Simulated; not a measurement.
# Sb2Ru2, a composed functional: a self-consistent calculation at fixed positions

Program: an electronic-structure code (development build), plane waves with its own PAW datasets. The cell is a known structure type with other elements put in, at an estimated volume. It was generated, and needn't be a real material.

## Input

Lengths are in Å, energies in eV and positions fractional. Keys for the starting density, mixing and convergence are left out.

```yaml
crystal:
  lattice:
    - [-3.975089, 0.0, 0.0]
    - [0.0, -4.666408, 0.0]
    - [0.0, 2.333204, 5.487351]
  atoms:
    - { symbol: Sb, position: [0.75, 0.07, 0.14] }
    - { symbol: Sb, position: [0.25, 0.93, 0.86] }
    - { symbol: Ru, position: [0.75, 0.36, 0.72] }
    - { symbol: Ru, position: [0.25, 0.64, 0.28] }
kpoints:
  mp_grid: { grid: [3, 3, 2], shift: [0, 0, 0] }
magnetization:
  spin_polarized: false
scf:
  occupations: { method: fermi_dirac, width: 0.1473 }
hamiltonian:
  pseudopotentials: { kind: paw }
  xc:
    exchange: pbe
    correlation: pbe
    exx: { coeff: 0.143, omega: 0.336 }
basis:
  ecutwfc: 420
```

## Result

The hybrid ran on the mesh above. Its free energy and density were then corrected to a 5×4×4 mesh, by adding the change that a PBE run showed between the two meshes.

- Free energy: -24725.7228 eV per cell, -6181.4307 eV per atom (its zero depends on the PAW datasets)
- Valence electrons: 62
- k-points at the start of the run: 8
- Spin: not polarised

Electrons near each atom are the smooth valence density's integral over a sphere (radii in Å: Sb 1.40, Ru 1.40). The spheres may overlap, only waves up to 11 Å⁻¹ are summed, and the values aren't ionic charges.

| Atom | Electrons |
|---|---|
| Sb 1 | 13.22 |
| Sb 2 | 13.22 |
| Ru 3 | 14.63 |
| Ru 4 | 14.63 |

Long-wave Fourier components of the smooth valence density, as its integral over the cell times exp(-iG·r), in electrons:

| h k l | d, Å | Re | Im |
|---|---|---|---|
| 0 0 1 | 5.487 | 10.7 | 0.00 |
| 0 1 0 | 4.294 | 4.47 | 0.00 |
| 0 1 -1 | 4.294 | 4.47 | 0.00 |
| 1 0 1 | 3.219 | -5.77 | 0.00 |
| 1 0 -1 | 3.219 | 5.77 | 0.00 |
| 1 1 0 | 2.917 | 21.8 | 0.00 |
| 1 1 -1 | 2.917 | -21.8 | 0.00 |
| 1 -1 0 | 2.917 | -21.8 | 0.00 |
| 1 -1 1 | 2.917 | 21.8 | 0.00 |
| 0 1 1 | 2.879 | 20.5 | 0.00 |
| 0 1 -2 | 2.879 | 20.5 | 0.00 |
| 0 0 2 | 2.744 | -19.5 | 0.00 |
| 0 2 -1 | 2.333 | 28.6 | 0.00 |
| 1 1 1 | 2.332 | 20.6 | 0.00 |

This state isn't known to be the ground state.
